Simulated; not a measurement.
# Al2Nb6, PBE: a self-consistent calculation at fixed positions

Program: an electronic-structure code (development build), plane waves with its own PAW datasets. The cell is a known structure type with other elements put in, at an estimated volume. It was generated, and needn't be a real material.

## Input

Lengths are in Å, energies in eV and positions fractional. Keys for the starting density, mixing and convergence are left out.

```yaml
crystal:
  lattice:
    - [2.934004, 5.081853, 0.0]
    - [-5.868019, 0.0, 0.0]
    - [0.0, 0.0, 4.722886]
  atoms:
    - { symbol: Al, position: [0.6667, 0.3334, 0.25] }
    - { symbol: Al, position: [0.3333, 0.6667, 0.75] }
    - { symbol: Nb, position: [0.666, 0.833, 0.25] }
    - { symbol: Nb, position: [0.833, 0.666, 0.75] }
    - { symbol: Nb, position: [0.167, 0.833, 0.25] }
    - { symbol: Nb, position: [0.334, 0.167, 0.75] }
    - { symbol: Nb, position: [0.167, 0.334, 0.25] }
    - { symbol: Nb, position: [0.833, 0.167, 0.75] }
kpoints:
  mp_grid: { grid: [4, 4, 4], shift: [0.0, 0.0, 0.5] }
magnetization:
  spin_polarized: false
scf:
  occupations: { method: cold, width: 0.0128 }
  lower_state_search: "off"
hamiltonian:
  pseudopotentials: { kind: paw }
  xc: pbe
basis:
  ecutwfc: 420
```

## Result

- Free energy: -28389.1309 eV per cell, -3548.6414 eV per atom (its zero depends on the PAW datasets)
- Energy extrapolated to zero smearing: -28389.1312 eV per cell
- Valence electrons: 84
- k-points at the start of the run: 14
- Spin: not polarised

Electrons near each atom are the smooth valence density's integral over a sphere (radii in Å: Al 1.40, Nb 1.40). The spheres may overlap, only waves up to 11 Å⁻¹ are summed, and the values aren't ionic charges.

| Atom | Electrons |
|---|---|
| Al 1 | 2.36 |
| Al 2 | 2.36 |
| Nb 3 | 11.45 |
| Nb 4 | 11.45 |
| Nb 5 | 11.45 |
| Nb 6 | 11.45 |
| Nb 7 | 11.45 |
| Nb 8 | 11.45 |

Long-wave Fourier components of the smooth valence density, as the integral over the cell of the density times exp(-iG·r), in electrons:

| h k l | d, Å | Re | Im |
|---|---|---|---|
| 0 1 0 | 5.082 | 8.29 | 0.00 |
| 1 -1 0 | 5.082 | 8.29 | 0.00 |
| 1 0 0 | 5.082 | 8.29 | 0.00 |
| 0 1 1 | 3.459 | 12.1 | 0.00 |
| 0 1 -1 | 3.459 | -12.1 | 0.00 |
| 1 -1 1 | 3.459 | 12.1 | 0.00 |
| 1 -1 -1 | 3.459 | -12.1 | 0.00 |
| 1 0 1 | 3.459 | -12.1 | 0.00 |
| 1 0 -1 | 3.459 | 12.1 | 0.00 |
| 1 -2 0 | 2.934 | -12.2 | 0.00 |
| 1 1 0 | 2.934 | -12.2 | 0.00 |
| 2 -1 0 | 2.934 | -12.2 | 0.00 |
| 0 2 0 | 2.541 | -16.8 | 0.00 |
| 2 -2 0 | 2.541 | -16.8 | 0.00 |

This state isn't known to be the ground state.
